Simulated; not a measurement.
# Ru, r2SCAN: a self-consistent calculation at fixed positions

Program: an electronic-structure code (development build), plane waves with its own PAW datasets. The cell is a known structure type with other elements put in, at an estimated volume. It was generated, and needn't be a real material.

## Input

Lengths are in Å, energies in eV and positions fractional. Keys for the starting density, mixing and convergence are left out.

```yaml
crystal:
  lattice:
    - [-1.614539, 1.614539, 1.331943]
    - [1.614539, -1.614539, 1.331943]
    - [1.614539, 1.614539, -1.331943]
  atoms:
    - { symbol: Ru, position: [0.0, 0.0, 0.0] }
kpoints:
  mp_grid: { grid: [9, 9, 8], shift: [0.5, 0.5, 0.0] }
magnetization:
  spin_polarized: false
scf:
  occupations: { method: fermi_dirac }
  lower_state_search: "off"
hamiltonian:
  pseudopotentials: { kind: paw }
  xc: r2scan
basis:
  ecutwfc: 500
```

## Result

- Free energy: -5890.1588 eV per cell, -5890.1588 eV per atom (its zero depends on the PAW datasets)
- Energy extrapolated to zero smearing: -5890.1262 eV per cell
- Valence electrons: 16
- k-points at the start of the run: 185
- Spin: not polarised

Electrons near each atom are the smooth valence density's integral over a sphere (radii in Å: Ru 1.40). The spheres may overlap, only waves up to 11 Å⁻¹ are summed, and the values aren't ionic charges.

| Atom | Electrons |
|---|---|
| Ru 1 | 15.39 |

Long-wave Fourier components of the smooth valence density, as its integral over the cell times exp(-iG·r), in electrons:

| h k l | d, Å | Re | Im |
|---|---|---|---|
| 1 -1 0 | 2.283 | 7.04 | 0.00 |
| 0 0 1 | 2.283 | 7.04 | 0.00 |
| 0 1 0 | 2.055 | 5.99 | 0.00 |
| 0 1 -1 | 2.055 | 5.99 | 0.00 |
| 1 0 0 | 2.055 | 5.99 | 0.00 |
| 1 0 -1 | 2.055 | 5.99 | 0.00 |
| 1 -1 -1 | 1.615 | 3.74 | 0.00 |
| 1 -1 1 | 1.615 | 3.74 | 0.00 |
| 1 1 -1 | 1.332 | 2.11 | 0.00 |
| 0 1 1 | 1.270 | 1.80 | 0.00 |
| 1 -2 0 | 1.270 | 1.80 | 0.00 |
| 2 -1 -1 | 1.270 | 1.80 | 0.00 |
| 0 1 -2 | 1.270 | 1.80 | 0.00 |
| 1 0 1 | 1.270 | 1.80 | 0.00 |

This state isn't known to be the ground state.
